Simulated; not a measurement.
# MnSb2, a composed functional: a self-consistent calculation at fixed positions

Program: an electronic-structure code (development build), plane waves with its own PAW datasets. The cell is a crystal's, with a point defect. It was generated, and needn't be a real material.

## Input

Lengths are in Å, energies in eV and positions fractional. Keys for the starting density, mixing and convergence are left out.

```yaml
crystal:
  lattice:
    - [2.012263, 3.515777, 0.021262]
    - [-2.076092, 3.552629, 0.018571]
    - [0.003748, 0.032041, 5.70567]
  atoms:
    - { symbol: Mn, position: [0.957325, 0.040552, 0.016174], spin: 4.5 }
    - { symbol: Sb, position: [0.354957, 0.301545, 0.217428] }
    - { symbol: Sb, position: [0.640358, 0.760577, 0.71486] }
kpoints:
  mp_grid: { grid: [3, 3, 2], shift: [0, 0, 0] }
magnetization:
  spin_polarized: true
scf:
  occupations: { method: gaussian, width: 0.0123 }
hamiltonian:
  pseudopotentials: { kind: paw }
  xc: { exchange: pbe, correlation: pbe, exx: { coeff: 0.411 } }
basis:
  ecutwfc: 420
```

## Result

The hybrid ran on the mesh above. Its free energy and density were then corrected to a 5×5×3 mesh, by adding the change that a PBE run showed between the two meshes.

- Free energy: -16877.5741 eV per cell, -5625.8580 eV per atom (its zero depends on the PAW datasets)
- Valence electrons: 45
- k-points at the start of the run: 10
- Spin: collinear
- Total spin moment of the cell: about 3.7 μB

Electrons near each atom are the smooth valence density's integral over a sphere (radii in Å: Mn 1.40, Sb 1.40). The spheres may overlap, only waves up to 11 Å⁻¹ are summed, and the values aren't ionic charges. The spin moments are the program's own, from other spheres that don't overlap.

| Atom | Electrons | Spin moment, μB |
|---|---|---|
| Mn 1 | 14.25 | 4.05 |
| Sb 2 | 13.16 | -0.12 |
| Sb 3 | 12.92 | -0.17 |

Long-wave Fourier components of the smooth valence density, as its integral over the cell times exp(-iG·r), in electrons:

| h k l | d, Å | Re | Im |
|---|---|---|---|
| 0 0 1 | 5.705 | 13.0 | -1.41 |
| 0 1 0 | 3.567 | 8.42 | -2.40 |
| 1 1 0 | 3.534 | -2.34 | 2.68 |
| 1 0 0 | 3.511 | -1.57 | 2.77 |
| 0 1 1 | 3.030 | -7.94 | -3.95 |
| 1 1 1 | 3.019 | 23.0 | -0.44 |
| 0 1 -1 | 3.018 | 26.4 | -8.57 |
| 1 0 1 | 2.999 | -3.20 | -1.34 |
| 1 1 -1 | 2.989 | -1.39 | 6.02 |
| 1 0 -1 | 2.981 | 23.0 | 1.03 |
| 0 0 2 | 2.853 | -5.80 | -9.13 |
| 0 1 2 | 2.233 | 9.35 | -3.23 |
| 1 1 2 | 2.232 | 17.0 | 0.56 |
| 0 1 -2 | 2.223 | 9.69 | -1.32 |

A later search on this cell and these settings reached a state 21 meV per atom lower, so the state above isn't the ground state.
